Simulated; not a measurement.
# Ir2Ce2In4, PBE: a self-consistent calculation at fixed positions

Program: an electronic-structure code (development build), plane waves with its own PAW datasets. The cell is a known structure type with other elements put in, at an estimated volume. It was generated, and needn't be a real material.

## Input

Lengths are in Å, energies in eV and positions fractional. Keys for the starting density, mixing and convergence are left out.

```yaml
crystal:
  lattice:
    - [4.4900792, 0.0, 0.0]
    - [2.24504009, -5.39779914, 0.0]
    - [0.0, 0.0, -7.52962605]
  atoms:
    - { symbol: Ir, position: [0.788, 0.424, 0.75] }
    - { symbol: Ir, position: [0.212, 0.576, 0.25] }
    - { symbol: Ce, position: [0.067, 0.866, 0.75] }
    - { symbol: Ce, position: [0.933, 0.134, 0.25] }
    - { symbol: In, position: [0.359, 0.282, 0.95] }
    - { symbol: In, position: [0.641, 0.718, 0.45] }
    - { symbol: In, position: [0.641, 0.718, 0.05] }
    - { symbol: In, position: [0.359, 0.282, 0.55] }
kpoints:
  mp_grid: { grid: [4, 4, 3], shift: [0.0, 0.0, 0.5] }
magnetization:
  spin_polarized: true
scf:
  occupations: { method: gaussian, width: 0.1244 }
hamiltonian:
  pseudopotentials: { kind: paw }
  xc: pbe
basis:
  ecutwfc: 420
```

## Result

- Free energy: -59416.9449 eV per cell, -7427.1181 eV per atom (its zero depends on the PAW datasets)
- Energy extrapolated to zero smearing: -59416.8822 eV per cell
- Valence electrons: 110
- k-points at the start of the run: 14
- Spin: collinear
- Total spin moment of the cell: about 1.6 μB

Electrons near each atom are the smooth valence density's integral over a sphere (radii in Å: Ir 1.40, Ce 1.40, In 1.40). The spheres may overlap, only waves up to 11 Å⁻¹ are summed, and the values aren't ionic charges. The spin moments are the program's own, from other spheres that don't overlap.

| Atom | Electrons | Spin moment, μB |
|---|---|---|
| Ir 1 | 15.96 | -0.04 |
| Ir 2 | 15.96 | -0.04 |
| Ce 3 | 9.32 | 0.67 |
| Ce 4 | 9.32 | 0.67 |
| In 5 | 11.61 | 0.01 |
| In 6 | 11.61 | 0.01 |
| In 7 | 11.61 | 0.01 |
| In 8 | 11.61 | 0.01 |

Long-wave Fourier components of the smooth valence density, as its integral over the cell times exp(-iG·r), in electrons:

| h k l | d, Å | Re | Im |
|---|---|---|---|
| 0 1 0 | 5.398 | -22.6 | 0.00 |
| 0 1 1 | 4.387 | 13.0 | 0.00 |
| 0 1 -1 | 4.387 | -13.0 | 0.00 |
| 1 0 0 | 4.146 | -5.33 | 0.00 |
| 1 1 0 | 4.146 | -5.33 | 0.00 |
| 0 0 2 | 3.765 | -7.64 | 0.00 |
| 1 0 1 | 3.632 | -9.58 | 0.00 |
| 1 0 -1 | 3.632 | 9.58 | 0.00 |
| 1 1 1 | 3.632 | 9.58 | 0.00 |
| 1 1 -1 | 3.632 | -9.58 | 0.00 |
| 0 1 2 | 3.088 | 6.90 | 0.00 |
| 0 1 -2 | 3.088 | 6.90 | 0.00 |
| 1 2 0 | 2.808 | 15.4 | 0.00 |
| 1 -1 0 | 2.808 | 15.4 | 0.00 |

This state isn't known to be the ground state. An open f shell has many self-consistent states, and a run often ends in a higher one.
